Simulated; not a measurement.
# Sb2PtDy6, r2SCAN: a self-consistent calculation at fixed positions

Program: an electronic-structure code (development build), plane waves with its own PAW datasets. The cell is a known structure type with other elements put in, then strained and with its atoms displaced. It was generated, and needn't be a real material.

## Input

Lengths are in Å, energies in eV and positions fractional. Keys for the starting density, mixing and convergence are left out.

```yaml
crystal:
  lattice:
    - [3.972643, 6.83115, -0.133107]
    - [-4.208573, 6.967365, 0.004173]
    - [-0.070024, -0.03797, 4.06504]
  atoms:
    - { symbol: Sb, position: [0.334087, 0.333535, 0.001297] }
    - { symbol: Sb, position: [0.666379, 0.660836, 0.00331] }
    - { symbol: Pt, position: [0.001725, 0.002063, 0.498485] }
    - { symbol: Dy, position: [0.595454, 0.404066, 0.505778] }
    - { symbol: Dy, position: [0.402458, 0.999799, 0.496856] }
    - { symbol: Dy, position: [0.999943, 0.603291, 0.505667] }
    - { symbol: Dy, position: [0.237594, 0.760977, 0.996004] }
    - { symbol: Dy, position: [0.764489, 0.994853, 0.003816] }
    - { symbol: Dy, position: [0.004594, 0.239175, 0.996605] }
kpoints:
  mp_grid: { grid: [3, 3, 5], shift: [0.5, 0.0, 0.0] }
magnetization:
  spin_polarized: false
scf:
  occupations: { method: fermi_dirac }
hamiltonian:
  pseudopotentials: { kind: paw }
  xc: r2scan
basis:
  ecutwfc: 500
```

## Result

- Free energy: -89224.0197 eV per cell, -9913.7800 eV per atom (its zero depends on the PAW datasets)
- Energy extrapolated to zero smearing: -89223.1552 eV per cell
- Valence electrons: 168
- k-points at the start of the run: 23
- Spin: not polarised

Electrons near each atom are the smooth valence density's integral over a sphere (radii in Å: Sb 1.40, Pt 1.40, Dy 1.40). The spheres may overlap, only waves up to 11 Å⁻¹ are summed, and the values aren't ionic charges.

| Atom | Electrons |
|---|---|
| Sb 1 | 13.37 |
| Sb 2 | 13.37 |
| Pt 3 | 17.22 |
| Dy 4 | 17.87 |
| Dy 5 | 17.87 |
| Dy 6 | 17.87 |
| Dy 7 | 18.00 |
| Dy 8 | 18.00 |
| Dy 9 | 17.99 |

Long-wave Fourier components of the smooth valence density, as its integral over the cell times exp(-iG·r), in electrons:

| h k l | d, Å | Re | Im |
|---|---|---|---|
| 0 1 0 | 7.140 | 11.9 | 0.84 |
| 1 0 0 | 6.928 | 12.3 | -0.89 |
| 1 1 0 | 6.895 | 12.2 | 0.11 |
| 1 -1 0 | 4.087 | 5.27 | -4.54 |
| 1 2 0 | 4.067 | 1.37 | -3.07 |
| 0 0 1 | 4.063 | 8.49 | 0.68 |
| 2 1 0 | 3.949 | 2.73 | 3.77 |
| 0 2 0 | 3.570 | 12.0 | -0.12 |
| 1 0 -1 | 3.566 | 2.34 | -0.79 |
| 0 1 1 | 3.562 | 1.68 | -1.45 |
| 1 1 -1 | 3.531 | 1.67 | -0.87 |
| 0 1 -1 | 3.501 | 1.62 | 1.26 |
| 1 1 1 | 3.471 | 1.81 | 0.53 |
| 2 0 0 | 3.464 | 12.5 | -0.53 |

This state isn't known to be the ground state.
